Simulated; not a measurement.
# La2Mg2, PBE with spin-orbit coupling: a self-consistent calculation at fixed positions

Program: an electronic-structure code (development build), plane waves with its own PAW datasets. The cell is strained, with displaced atoms. It was generated, and needn't be a real material.

## Input

Lengths are in Å, energies in eV and positions fractional. Keys for the starting density, mixing and convergence are left out.

```yaml
crystal:
  lattice:
    - [7.749679, -0.001158, 1.7e-05]
    - [-0.000579, 3.875326, -0.000655]
    - [8.0e-06, -0.000655, 3.876343]
  atoms:
    - { symbol: La, position: [0.99487, 0.987946, 0.955] }
    - { symbol: La, position: [0.517325, 0.040554, 0.968268] }
    - { symbol: Mg, position: [0.227965, 0.482375, 0.516498] }
    - { symbol: Mg, position: [0.776397, 0.502535, 0.468893] }
kpoints:
  mp_grid: { grid: [3, 5, 5], shift: [0.0, 0.5, 0.5] }
magnetization:
  noncollinear: true
  spin_orbit: true
scf:
  occupations: { method: fermi_dirac }
hamiltonian:
  pseudopotentials: { kind: paw_fr }
  xc: pbe
basis:
  ecutwfc: 420
```

## Result

- Free energy: -16358.6956 eV per cell, -4089.6739 eV per atom (its zero depends on the PAW datasets)
- Energy extrapolated to zero smearing: -16358.6253 eV per cell
- Valence electrons: 42
- k-points at the start of the run: 38
- Spin: spinor wavefunctions, with every site's spin moment under 0.01 μB

Electrons near each atom are the smooth valence density's integral over a sphere (radii in Å: La 1.40, Mg 1.40). The spheres may overlap, only waves up to 11 Å⁻¹ are summed, and the values aren't ionic charges.

| Atom | Electrons |
|---|---|
| La 1 | 8.29 |
| La 2 | 8.21 |
| Mg 3 | 8.95 |
| Mg 4 | 9.02 |

Long-wave Fourier components of the smooth valence density, as its integral over the cell times exp(-iG·r), in electrons:

| h k l | d, Å | Re | Im |
|---|---|---|---|
| 1 0 0 | 7.750 | 2.91 | 1.28 |
| 0 0 1 | 3.876 | -4.53 | 2.04 |
| 0 1 0 | 3.875 | -4.53 | -1.76 |
| 2 0 0 | 3.875 | -3.80 | -0.45 |
| 1 0 1 | 3.467 | -0.24 | 1.08 |
| 1 0 -1 | 3.467 | -4.40 | 0.52 |
| 1 -1 0 | 3.466 | -1.28 | -0.86 |
| 1 1 0 | 3.466 | -2.93 | 2.16 |
| 0 1 -1 | 2.741 | 19.5 | -2.12 |
| 2 -1 0 | 2.740 | 19.8 | -0.90 |
| 2 0 1 | 2.740 | 19.8 | 1.32 |
| 2 0 -1 | 2.740 | 18.4 | -2.96 |
| 0 1 1 | 2.740 | 19.9 | 2.22 |
| 2 1 0 | 2.740 | 18.9 | -0.78 |

This state isn't known to be the ground state.
